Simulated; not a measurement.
# Se6B2Tl2, PBE: a self-consistent calculation at fixed positions

Program: an electronic-structure code (development build), plane waves with its own PAW datasets. The cell is strained, with displaced atoms. It was generated, and needn't be a real material.

## Input

Lengths are in Å, energies in eV and positions fractional. Keys for the starting density, mixing and convergence are left out.

```yaml
crystal:
  lattice:
    - [-2.781768, 0.055832, 6.493917]
    - [6.114538, 0.000816, 0.039059]
    - [1.667186, 6.017586, 3.319421]
  atoms:
    - { symbol: Se, position: [0.040138, 0.05729, 0.86284] }
    - { symbol: Se, position: [0.945306, 0.456286, 0.143038] }
    - { symbol: B, position: [0.743162, 0.794005, 0.037191] }
    - { symbol: B, position: [0.754468, 0.339065, 0.959133] }
    - { symbol: Se, position: [0.470959, 0.918646, 0.122254] }
    - { symbol: Se, position: [0.641725, 0.576373, 0.863581] }
    - { symbol: Se, position: [0.698727, 0.554425, 0.330968] }
    - { symbol: Se, position: [0.032461, 0.393038, 0.671235] }
    - { symbol: Tl, position: [0.106038, 0.064664, 0.343921] }
    - { symbol: Tl, position: [0.461581, 0.932645, 0.659934] }
kpoints:
  mp_grid: { grid: [3, 4, 3], shift: [0.0, 0.0, 0.5] }
magnetization:
  spin_polarized: false
scf:
  occupations: { method: fermi_dirac }
  lower_state_search: "off"
hamiltonian:
  pseudopotentials: { kind: paw }
  xc: pbe
basis:
  ecutwfc: 420
```

## Result

- Free energy: -56014.9853 eV per cell, -5601.4985 eV per atom (its zero depends on the PAW datasets)
- Energy extrapolated to zero smearing: -56014.9848 eV per cell
- Valence electrons: 128
- k-points at the start of the run: 19
- Spin: not polarised

Electrons near each atom are the smooth valence density's integral over a sphere (radii in Å: Se 1.40, B 1.15, Tl 1.40). The spheres may overlap, only waves up to 11 Å⁻¹ are summed, and the values aren't ionic charges.

| Atom | Electrons |
|---|---|
| Se 1 | 15.54 |
| Se 2 | 15.19 |
| B 3 | 3.19 |
| B 4 | 2.76 |
| Se 5 | 14.99 |
| Se 6 | 15.23 |
| Se 7 | 15.26 |
| Se 8 | 15.19 |
| Tl 9 | 11.15 |
| Tl 10 | 11.15 |

Long-wave Fourier components of the smooth valence density, as its integral over the cell times exp(-iG·r), in electrons:

| h k l | d, Å | Re | Im |
|---|---|---|---|
| 0 0 1 | 5.989 | 17.1 | 0.82 |
| 1 0 1 | 5.763 | 4.94 | 13.9 |
| 1 0 0 | 5.679 | 11.5 | 15.8 |
| 1 -1 0 | 5.429 | -0.77 | -2.01 |
| 0 1 1 | 5.113 | 7.83 | 9.58 |
| 0 1 0 | 5.086 | -6.26 | 0.99 |
| 1 -1 1 | 4.038 | -15.6 | 7.62 |
| 1 -1 -1 | 4.007 | 14.5 | -7.12 |
| 1 1 1 | 3.622 | -2.29 | -1.29 |
| 1 0 2 | 3.430 | -20.2 | 3.53 |
| 1 0 -1 | 3.377 | -8.18 | 2.94 |
| 2 -1 1 | 3.336 | -17.3 | -4.98 |
| 2 -1 0 | 3.311 | 22.5 | 17.5 |
| 0 1 2 | 3.269 | 6.26 | 1.80 |

This state isn't known to be the ground state.
